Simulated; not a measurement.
# Ti4Ca2O8, PBE: a self-consistent calculation at fixed positions

Program: an electronic-structure code (development build), plane waves with its own PAW datasets. The cell is a slab in vacuum. It was generated, and needn't be a real material.

## Input

Lengths are in Å, energies in eV and positions fractional. Keys for the starting density, mixing and convergence are left out.

```yaml
crystal:
  lattice:
    - [3.177852, 0.0, 0.0]
    - [1.68751, -5.114366, 0.0]
    - [0.0, 0.0, 23.3027099]
  atoms:
    - { symbol: Ti, position: [0.949065, 0.205349, 0.54389732] }
    - { symbol: Ti, position: [0.214513, 0.694653, 0.5985134] }
    - { symbol: Ti, position: [0.872862, 0.248553, 0.39032634] }
    - { symbol: Ti, position: [0.118095, 0.735265, 0.33275081] }
    - { symbol: Ca, position: [0.66052, 0.740327, 0.46973114] }
    - { symbol: Ca, position: [0.483599, 0.178587, 0.67593488] }
    - { symbol: O, position: [0.581406, 0.964962, 0.57235316] }
    - { symbol: O, position: [0.514594, 0.986198, 0.36643797] }
    - { symbol: O, position: [0.991715, 0.107991, 0.46497739] }
    - { symbol: O, position: [0.154215, 0.820182, 0.67829806] }
    - { symbol: O, position: [0.861067, 0.422607, 0.61548756] }
    - { symbol: O, position: [0.314314, 0.488162, 0.52877681] }
    - { symbol: O, position: [0.768591, 0.459728, 0.32170194] }
    - { symbol: O, position: [0.275055, 0.506884, 0.40375299] }
kpoints:
  mp_grid: { grid: [6, 4, 1], shift: [0.5, 0.5, 0.0] }
magnetization:
  spin_polarized: false
scf:
  occupations: { method: fermi_dirac }
hamiltonian:
  pseudopotentials: { kind: paw }
  xc: pbe
basis:
  ecutwfc: 420
```

## Result

- Free energy: -18189.2181 eV per cell, -1299.2299 eV per atom (its zero depends on the PAW datasets)
- Energy extrapolated to zero smearing: -18189.0743 eV per cell
- Valence electrons: 116
- k-points at the start of the run: 12
- Spin: not polarised

Electrons near each atom are the smooth valence density's integral over a sphere (radii in Å: Ti 1.40, Ca 1.40, O 0.95). The spheres may overlap, only waves up to 11 Å⁻¹ are summed, and the values aren't ionic charges.

| Atom | Electrons |
|---|---|
| Ti 1 | 11.50 |
| Ti 2 | 11.42 |
| Ti 3 | 11.65 |
| Ti 4 | 11.00 |
| Ca 5 | 8.55 |
| Ca 6 | 8.48 |
| O 7 | 5.69 |
| O 8 | 5.66 |
| O 9 | 5.77 |
| O 10 | 5.59 |
| O 11 | 5.72 |
| O 12 | 5.74 |
| O 13 | 5.66 |
| O 14 | 5.72 |

Long-wave Fourier components of the smooth valence density, as its integral over the cell times exp(-iG·r), in electrons:

| h k l | d, Å | Re | Im |
|---|---|---|---|
| 0 0 1 | 23.303 | -85.9 | -2.27 |
| 0 0 2 | 11.651 | 22.4 | 1.50 |
| 0 0 3 | 7.768 | 23.1 | 3.53 |
| 0 0 4 | 5.826 | -25.6 | -10.4 |
| 0 1 0 | 5.114 | -2.31 | -0.24 |
| 0 1 1 | 4.995 | 3.60 | 8.17 |
| 0 1 -1 | 4.995 | -0.34 | -3.68 |
| 0 1 2 | 4.683 | 0.73 | -8.84 |
| 0 1 -2 | 4.683 | -0.52 | -2.49 |
| 0 0 5 | 4.660 | 3.91 | 14.2 |
| 0 1 3 | 4.272 | -7.91 | 0.59 |
| 0 1 -3 | 4.272 | 3.56 | 11.0 |
| 0 0 6 | 3.884 | 8.99 | -11.1 |
| 0 1 4 | 3.843 | 9.93 | 6.90 |

This state isn't known to be the ground state.
